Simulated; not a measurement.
# Eu4Zn4P6, r2SCAN: a self-consistent calculation at fixed positions

Program: an electronic-structure code (development build), plane waves with its own PAW datasets. The cell is a known structure type with other elements put in, then strained and with its atoms displaced. It was generated, and needn't be a real material.

## Input

Lengths are in Å, energies in eV and positions fractional. Keys for the starting density, mixing and convergence are left out.

```yaml
crystal:
  lattice:
    - [-0.005259, 4.165356, 0.041415]
    - [7.697123, -2.092586, -0.002366]
    - [-0.937026, 1.991002, -9.256608]
  atoms:
    - { symbol: Eu, position: [0.245647, 0.873482, 0.344848] }
    - { symbol: Eu, position: [0.721424, 0.141827, 0.673357] }
    - { symbol: Eu, position: [0.405996, 0.726477, 0.940151] }
    - { symbol: Eu, position: [0.610001, 0.266136, 0.049748] }
    - { symbol: Zn, position: [0.030525, 0.771251, 0.692919] }
    - { symbol: Zn, position: [0.949634, 0.233737, 0.311001] }
    - { symbol: Zn, position: [0.422367, 0.475142, 0.653193] }
    - { symbol: Zn, position: [0.592764, 0.534893, 0.34611] }
    - { symbol: P, position: [0.074728, 0.030923, 0.878799] }
    - { symbol: P, position: [0.921543, 0.962159, 0.122691] }
    - { symbol: P, position: [0.135914, 0.493081, 0.208233] }
    - { symbol: P, position: [0.852864, 0.495583, 0.799697] }
    - { symbol: P, position: [0.378166, 0.236807, 0.459184] }
    - { symbol: P, position: [0.615449, 0.761078, 0.538369] }
kpoints:
  mp_grid: { grid: [5, 3, 2], shift: [0.0, 0.5, 0.5] }
magnetization:
  spin_polarized: false
scf:
  occupations: { method: fermi_dirac, width: 0.0216 }
  lower_state_search: standard
hamiltonian:
  pseudopotentials: { kind: paw }
  xc: r2scan
basis:
  ecutwfc: 500
```

## Result

- Free energy: -52962.0862 eV per cell, -3783.0062 eV per atom (its zero depends on the PAW datasets)
- Energy extrapolated to zero smearing: -52962.0585 eV per cell
- Valence electrons: 146
- k-points at the start of the run: 15
- Spin: not polarised

Electrons near each atom are the smooth valence density's integral over a sphere (radii in Å: Eu 1.40, Zn 1.40, P 1.39). The spheres may overlap, only waves up to 11 Å⁻¹ are summed, and the values aren't ionic charges.

| Atom | Electrons |
|---|---|
| Eu 1 | 14.75 |
| Eu 2 | 14.75 |
| Eu 3 | 14.74 |
| Eu 4 | 14.73 |
| Zn 5 | 11.38 |
| Zn 6 | 11.43 |
| Zn 7 | 11.37 |
| Zn 8 | 11.39 |
| P 9 | 4.57 |
| P 10 | 4.51 |
| P 11 | 4.67 |
| P 12 | 4.68 |
| P 13 | 4.66 |
| P 14 | 4.68 |

Long-wave Fourier components of the smooth valence density, as its integral over the cell times exp(-iG·r), in electrons:

| h k l | d, Å | Re | Im |
|---|---|---|---|
| 0 0 1 | 9.274 | -7.54 | 1.77 |
| 0 1 0 | 7.654 | -2.45 | -0.54 |
| 0 1 -1 | 6.225 | 9.46 | -0.68 |
| 0 1 1 | 5.626 | -7.83 | -1.38 |
| 0 0 2 | 4.637 | -13.8 | 3.38 |
| 0 1 -2 | 4.160 | 18.2 | -0.02 |
| 1 0 0 | 3.961 | -14.2 | 2.82 |
| 1 -1 1 | 3.938 | -13.8 | 1.70 |
| 1 -1 0 | 3.926 | -9.34 | -2.49 |
| 1 0 1 | 3.886 | -11.8 | -1.45 |
| 0 2 0 | 3.827 | -20.7 | -0.79 |
| 0 1 2 | 3.797 | -15.7 | 1.68 |
| 0 2 -1 | 3.673 | -25.5 | 0.71 |
| 1 0 -1 | 3.440 | -0.82 | 4.31 |

This state isn't known to be the ground state.
